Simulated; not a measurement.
# Cr2Si2Al, PBE: a self-consistent calculation at fixed positions

Program: an electronic-structure code (development build), plane waves with its own PAW datasets. The cell is a known structure type with other elements put in, then strained and with its atoms displaced. It was generated, and needn't be a real material.

## Input

Lengths are in Å, energies in eV and positions fractional. Keys for the starting density, mixing and convergence are left out.

```yaml
crystal:
  lattice:
    - [0.11163, -0.117935, 3.668143]
    - [3.869673, -2.408544, 2.034925]
    - [3.873383, 2.579986, -1.800113]
  atoms:
    - { symbol: Cr, position: [0.457728, 0.794209, 0.716644] }
    - { symbol: Cr, position: [0.536277, 0.261948, 0.297383] }
    - { symbol: Si, position: [0.820225, 0.678092, 0.28575] }
    - { symbol: Si, position: [0.230195, 0.291394, 0.692531] }
    - { symbol: Al, position: [0.008432, 0.040702, 0.992379] }
kpoints:
  mp_grid: { grid: [6, 5, 4], shift: [0.5, 0.0, 0.5] }
magnetization:
  spin_polarized: false
scf:
  occupations: { method: cold, width: 0.0418 }
  lower_state_search: "off"
hamiltonian:
  pseudopotentials: { kind: paw }
  xc: pbe
basis:
  ecutwfc: 420
```

## Result

- Free energy: -8561.1441 eV per cell, -1712.2288 eV per atom (its zero depends on the PAW datasets)
- Energy extrapolated to zero smearing: -8561.1437 eV per cell
- Valence electrons: 39
- k-points at the start of the run: 60
- Spin: not polarised

Electrons near each atom are the smooth valence density's integral over a sphere (radii in Å: Cr 1.40, Si 1.40, Al 1.40). The spheres may overlap, only waves up to 11 Å⁻¹ are summed, and the values aren't ionic charges.

| Atom | Electrons |
|---|---|
| Cr 1 | 13.49 |
| Cr 2 | 13.39 |
| Si 3 | 4.11 |
| Si 4 | 4.37 |
| Al 5 | 2.72 |

Long-wave Fourier components of the smooth valence density, as its integral over the cell times exp(-iG·r), in electrons:

| h k l | d, Å | Re | Im |
|---|---|---|---|
| 0 0 1 | 4.206 | -5.54 | 0.25 |
| 0 1 0 | 4.025 | 2.09 | -0.87 |
| 0 1 1 | 3.863 | -16.0 | 5.16 |
| 1 1 0 | 3.389 | 0.60 | -0.54 |
| 1 0 -1 | 3.227 | -1.91 | 0.56 |
| 1 1 -1 | 3.023 | -17.4 | 1.82 |
| 1 0 0 | 2.830 | -16.6 | -0.49 |
| 0 1 -1 | 2.429 | 14.2 | -2.05 |
| 1 2 0 | 2.406 | 15.4 | -5.27 |
| 1 1 1 | 2.372 | 14.4 | -2.94 |
| 1 0 -2 | 2.356 | 15.2 | 1.56 |
| 0 1 2 | 2.323 | 5.52 | -1.61 |
| 0 2 1 | 2.231 | 0.31 | -0.31 |
| 1 -1 -1 | 2.203 | 14.0 | 3.36 |

This state isn't known to be the ground state.
